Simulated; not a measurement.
# Cs3FeF6, PBE +U: a self-consistent calculation at fixed positions

Program: an electronic-structure code (development build), plane waves with its own PAW datasets. The cell is a known structure type with other elements put in, at an estimated volume. It was generated, and needn't be a real material.

## Input

Lengths are in Å, energies in eV and positions fractional. Keys for the starting density, mixing and convergence are left out.

```yaml
crystal:
  lattice:
    - [0.0, 4.625824, 4.625824]
    - [4.625824, 0.0, 4.625824]
    - [4.625824, 4.625824, 0.0]
  atoms:
    - { symbol: Cs, position: [0.75, 0.75, 0.75] }
    - { symbol: Cs, position: [0.25, 0.25, 0.25] }
    - { symbol: Cs, position: [0.0, 0.0, 0.0] }
    - { symbol: Fe, position: [0.5, 0.5, 0.5] }
    - { symbol: F, position: [0.2965, 0.7035, 0.7035] }
    - { symbol: F, position: [0.7035, 0.2965, 0.7035] }
    - { symbol: F, position: [0.7035, 0.2965, 0.2965] }
    - { symbol: F, position: [0.2965, 0.7035, 0.2965] }
    - { symbol: F, position: [0.7035, 0.7035, 0.2965] }
    - { symbol: F, position: [0.2965, 0.2965, 0.7035] }
kpoints:
  mp_grid: { grid: [4, 4, 4], shift: [0.0, 0.0, 0.0] }
magnetization:
  spin_polarized: true
scf:
  occupations: { method: fermi_dirac }
hamiltonian:
  pseudopotentials: { kind: paw }
  xc: pbe
  hubbard:
    projectors: all-electron-ortho-atomic
    sites: [{ species: Fe, l: d, u_eff: 3.68 }]
    double_counting: amf
basis:
  ecutwfc: 420
```

## Result

- Free energy: -26353.6990 eV per cell, -2635.3699 eV per atom (its zero depends on the PAW datasets)
- Energy extrapolated to zero smearing: -26353.6990 eV per cell
- Valence electrons: 85
- k-points at the start of the run: 36 (the crystal's symmetry wasn't imposed)
- Spin: collinear
- Total spin moment of the cell: about 1.0 μB

Electrons near each atom are the smooth valence density's integral over a sphere (radii in Å: Cs 1.40, Fe 1.40, F 0.96). The spheres may overlap, only waves up to 11 Å⁻¹ are summed, and the values aren't ionic charges. The spin moments are the program's own, from other spheres that don't overlap.

| Atom | Electrons | Spin moment, μB |
|---|---|---|
| Cs 1 | 6.68 | 0.00 |
| Cs 2 | 6.68 | 0.00 |
| Cs 3 | 6.75 | 0.00 |
| Fe 4 | 16.77 | 0.81 |
| F 5 | 6.72 | 0.01 |
| F 6 | 6.72 | 0.01 |
| F 7 | 6.72 | 0.01 |
| F 8 | 6.72 | 0.01 |
| F 9 | 6.72 | 0.01 |
| F 10 | 6.72 | 0.01 |

Eigenvalues of the Hubbard occupation matrices (spin up; spin down):

- Fe 4 3d: 0.24 0.24 1.00 1.00 1.00; 0.09 0.24 0.24 1.00 1.00

Long-wave Fourier components of the smooth valence density, as its integral over the cell times exp(-iG·r), in electrons:

| h k l | d, Å | Re | Im |
|---|---|---|---|
| 0 0 1 | 5.341 | -19.2 | 0.00 |
| 0 1 0 | 5.341 | -19.2 | 0.00 |
| 1 0 0 | 5.341 | -19.2 | 0.00 |
| 1 1 1 | 5.341 | -19.2 | 0.00 |
| 0 1 1 | 4.626 | 23.0 | 0.00 |
| 1 0 1 | 4.626 | 23.0 | 0.00 |
| 1 1 0 | 4.626 | 23.0 | 0.00 |
| 0 1 -1 | 3.271 | 14.5 | 0.00 |
| 1 0 -1 | 3.271 | 14.5 | 0.00 |
| 1 1 2 | 3.271 | 14.5 | 0.00 |
| 1 2 1 | 3.271 | 14.5 | 0.00 |
| 1 -1 0 | 3.271 | 14.5 | 0.00 |
| 2 1 1 | 3.271 | 14.5 | 0.00 |
| 0 1 2 | 2.789 | -6.09 | 0.00 |

This state isn't known to be the ground state.
